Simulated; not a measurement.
# Si4N6Na2, r2SCAN: a self-consistent calculation at fixed positions

Program: an electronic-structure code (development build), plane waves with its own PAW datasets. The cell is disordered. It was generated, and needn't be a real material.

## Input

Lengths are in Å, energies in eV and positions fractional. Keys for the starting density, mixing and convergence are left out.

```yaml
crystal:
  lattice:
    - [6.889039, 0.50731, -0.151539]
    - [0.686376, 4.877162, 1.086333]
    - [-1.293042, 0.293255, 4.460069]
  atoms:
    - { symbol: Si, position: [0.348613, 0.951751, 0.402993] }
    - { symbol: Si, position: [0.166042, 0.017551, 0.870147] }
    - { symbol: Si, position: [0.664124, 0.933628, 0.78988] }
    - { symbol: Si, position: [0.738413, 0.782883, 0.376413] }
    - { symbol: "N", position: [0.949598, 0.912853, 0.122465] }
    - { symbol: "N", position: [0.264134, 0.57214, 0.04715] }
    - { symbol: "N", position: [0.573685, 0.584236, 0.989032] }
    - { symbol: "N", position: [0.621956, 0.428605, 0.407144] }
    - { symbol: "N", position: [0.851849, 0.114521, 0.56882] }
    - { symbol: "N", position: [0.045131, 0.813492, 0.551741] }
    - { symbol: Na, position: [0.337338, 0.409172, 0.620309] }
    - { symbol: Na, position: [0.952464, 0.409895, 0.070946] }
kpoints:
  mp_grid: { grid: [3, 4, 4], shift: [0.0, 0.0, 0.5] }
magnetization:
  spin_polarized: false
scf:
  occupations: { method: fermi_dirac }
  lower_state_search: "off"
hamiltonian:
  pseudopotentials: { kind: paw }
  xc: r2scan
basis:
  ecutwfc: 500
```

## Result

- Free energy: -7824.9655 eV per cell, -652.0805 eV per atom (its zero depends on the PAW datasets)
- Energy extrapolated to zero smearing: -7824.8711 eV per cell
- Valence electrons: 64
- k-points at the start of the run: 24
- Spin: not polarised

Electrons near each atom are the smooth valence density's integral over a sphere (radii in Å: Si 1.40, N 1.02, Na 1.40). The spheres may overlap, only waves up to 11 Å⁻¹ are summed, and the values aren't ionic charges.

| Atom | Electrons |
|---|---|
| Si 1 | 3.23 |
| Si 2 | 3.56 |
| Si 3 | 3.74 |
| Si 4 | 3.53 |
| N 5 | 4.68 |
| N 6 | 4.46 |
| N 7 | 4.55 |
| N 8 | 4.52 |
| N 9 | 4.71 |
| N 10 | 4.67 |
| Na 11 | 8.62 |
| Na 12 | 8.47 |

Long-wave Fourier components of the smooth valence density, as the integral over the cell of the density times exp(-iG·r), in electrons:

| h k l | d, Å | Re | Im |
|---|---|---|---|
| 1 0 0 | 6.322 | 5.15 | 0.29 |
| 0 1 0 | 4.699 | -8.81 | 0.72 |
| 1 1 0 | 4.436 | 8.90 | 5.44 |
| 1 0 -1 | 4.295 | 0.80 | 4.68 |
| 0 0 1 | 4.231 | 0.25 | -0.13 |
| 0 1 1 | 3.776 | -3.92 | 5.13 |
| 1 -1 -1 | 3.372 | -2.67 | 0.26 |
| 1 -1 0 | 3.337 | 7.51 | 4.21 |
| 2 0 0 | 3.161 | 3.33 | 6.70 |
| 1 1 1 | 3.127 | -11.2 | -9.31 |
| 2 0 -1 | 3.122 | 7.82 | 3.17 |
| 2 1 0 | 3.066 | 8.14 | 0.80 |
| 1 0 1 | 3.050 | 10.2 | -3.07 |
| 1 1 -1 | 3.001 | 0.77 | -10.0 |

This state isn't known to be the ground state.
